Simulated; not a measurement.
# Sr2Se2O6, PBE: a self-consistent calculation at fixed positions

Program: an electronic-structure code (development build), plane waves with its own PAW datasets. The cell matches entry 2213989 of the Crystallography Open Database, at 1.038 times its volume per atom.

## Input

Lengths are in Å, energies in eV and positions fractional. Keys for the starting density, mixing and convergence are left out.

```yaml
crystal:
  lattice:
    - [6.651788, 0.0, 0.0]
    - [0.0, 5.542887, 0.0]
    - [-1.350201, 0.0, 4.303485]
  atoms:
    - { symbol: Sr, position: [0.7016, 0.25, 0.3473] }
    - { symbol: Sr, position: [0.2984, 0.75, 0.6527] }
    - { symbol: Se, position: [0.1566, 0.25, 0.0639] }
    - { symbol: Se, position: [0.8434, 0.75, 0.9361] }
    - { symbol: O, position: [0.1081, 0.25, 0.6735] }
    - { symbol: O, position: [0.8919, 0.75, 0.3265] }
    - { symbol: O, position: [0.3287, 0.4855, 0.1743] }
    - { symbol: O, position: [0.6713, 0.9855, 0.8257] }
    - { symbol: O, position: [0.6713, 0.5145, 0.8257] }
    - { symbol: O, position: [0.3287, 0.0145, 0.1743] }
kpoints:
  mp_grid: { grid: [3, 3, 4], shift: [0.5, 0.0, 0.0] }
magnetization:
  spin_polarized: false
scf:
  occupations: { method: fermi_dirac }
  lower_state_search: "off"
hamiltonian:
  pseudopotentials: { kind: paw }
  xc: pbe
basis:
  ecutwfc: 420
```

## Result

- Free energy: -21435.2440 eV per cell, -2143.5244 eV per atom (its zero depends on the PAW datasets)
- Energy extrapolated to zero smearing: -21435.2440 eV per cell
- Valence electrons: 88
- k-points at the start of the run: 14
- Spin: not polarised

Electrons near each atom are the smooth valence density's integral over a sphere (radii in Å: Sr 1.40, Se 1.40, O 0.95). The spheres may overlap, only waves up to 11 Å⁻¹ are summed, and the values aren't ionic charges.

| Atom | Electrons |
|---|---|
| Sr 1 | 7.98 |
| Sr 2 | 7.98 |
| Se 3 | 16.84 |
| Se 4 | 16.84 |
| O 5 | 5.75 |
| O 6 | 5.75 |
| O 7 | 5.75 |
| O 8 | 5.75 |
| O 9 | 5.75 |
| O 10 | 5.75 |

Long-wave Fourier components of the smooth valence density, as its integral over the cell times exp(-iG·r), in electrons:

| h k l | d, Å | Re | Im |
|---|---|---|---|
| 1 0 0 | 6.347 | 9.04 | 0.00 |
| 0 0 1 | 4.303 | 20.7 | 0.00 |
| 1 0 -1 | 4.192 | 15.5 | 0.00 |
| 1 1 0 | 4.175 | -17.0 | 0.00 |
| 1 -1 0 | 4.175 | 17.0 | 0.00 |
| 0 1 1 | 3.399 | -10.7 | 0.00 |
| 0 1 -1 | 3.399 | 10.7 | 0.00 |
| 1 1 -1 | 3.344 | -25.8 | 0.00 |
| 1 -1 -1 | 3.344 | 25.8 | 0.00 |
| 2 0 0 | 3.173 | -24.7 | 0.00 |
| 1 0 1 | 3.151 | -3.39 | 0.00 |
| 2 0 -1 | 3.023 | -17.6 | 0.00 |
| 0 2 0 | 2.771 | -20.4 | 0.00 |
| 2 1 0 | 2.754 | -30.3 | 0.00 |

This state isn't known to be the ground state.
